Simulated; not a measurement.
# Hg2Lu2Cs2Se6, PBEsol: a self-consistent calculation at fixed positions

Program: an electronic-structure code (development build), plane waves with its own PAW datasets. The cell is a known structure type with other elements put in, at an estimated volume. It was generated, and needn't be a real material.

## Input

Lengths are in Å, energies in eV and positions fractional. Keys for the starting density, mixing and convergence are left out.

```yaml
crystal:
  lattice:
    - [4.257032, 0.0, 0.0]
    - [2.128516, -7.900319, 0.0]
    - [0.0, 0.0, -11.060447]
  atoms:
    - { symbol: Hg, position: [0.45395, 0.0921, 0.75] }
    - { symbol: Hg, position: [0.54605, 0.9079, 0.25] }
    - { symbol: Lu, position: [0.0, 0.0, 0.0] }
    - { symbol: Lu, position: [0.0, 0.0, 0.5] }
    - { symbol: Cs, position: [0.74346, 0.51308, 0.75] }
    - { symbol: Cs, position: [0.25654, 0.48692, 0.25] }
    - { symbol: Se, position: [0.37717, 0.24566, 0.95604] }
    - { symbol: Se, position: [0.62283, 0.75434, 0.45604] }
    - { symbol: Se, position: [0.62283, 0.75434, 0.04396] }
    - { symbol: Se, position: [0.37717, 0.24566, 0.54396] }
    - { symbol: Se, position: [0.06076, 0.87848, 0.75] }
    - { symbol: Se, position: [0.93924, 0.12152, 0.25] }
kpoints:
  mp_grid: { grid: [5, 3, 2], shift: [0.0, 0.5, 0.0] }
magnetization:
  spin_polarized: false
scf:
  occupations: { method: fermi_dirac }
  lower_state_search: "off"
hamiltonian:
  pseudopotentials: { kind: paw }
  xc: pbesol
basis:
  ecutwfc: 420
```

## Result

- Free energy: -100290.0771 eV per cell, -8357.5064 eV per atom (its zero depends on the PAW datasets)
- Energy extrapolated to zero smearing: -100290.0771 eV per cell
- Valence electrons: 204
- k-points at the start of the run: 16
- Spin: not polarised

Electrons near each atom are the smooth valence density's integral over a sphere (radii in Å: Hg 1.40, Lu 1.40, Cs 1.40, Se 1.40). The spheres may overlap, only waves up to 11 Å⁻¹ are summed, and the values aren't ionic charges.

| Atom | Electrons |
|---|---|
| Hg 1 | 18.69 |
| Hg 2 | 18.69 |
| Lu 3 | 22.70 |
| Lu 4 | 22.70 |
| Cs 5 | 6.70 |
| Cs 6 | 6.70 |
| Se 7 | 15.04 |
| Se 8 | 15.04 |
| Se 9 | 15.04 |
| Se 10 | 15.04 |
| Se 11 | 15.06 |
| Se 12 | 15.06 |

Long-wave Fourier components of the smooth valence density, as its integral over the cell times exp(-iG·r), in electrons:

| h k l | d, Å | Re | Im |
|---|---|---|---|
| 0 1 0 | 7.900 | 86.0 | 0.00 |
| 0 1 1 | 6.429 | 14.1 | 0.00 |
| 0 1 -1 | 6.429 | -14.1 | 0.00 |
| 0 0 2 | 5.530 | 16.8 | 0.00 |
| 0 1 2 | 4.530 | 6.85 | 0.00 |
| 0 1 -2 | 4.530 | 6.85 | 0.00 |
| 1 0 0 | 4.111 | -3.12 | 0.00 |
| 1 1 0 | 4.111 | -3.12 | 0.00 |
| 0 2 0 | 3.950 | 10.6 | 0.00 |
| 1 0 1 | 3.853 | 18.4 | 0.00 |
| 1 0 -1 | 3.853 | -18.4 | 0.00 |
| 1 1 1 | 3.853 | -18.4 | 0.00 |
| 1 1 -1 | 3.853 | 18.4 | 0.00 |
| 0 2 1 | 3.720 | 3.94 | 0.00 |

This state isn't known to be the ground state.
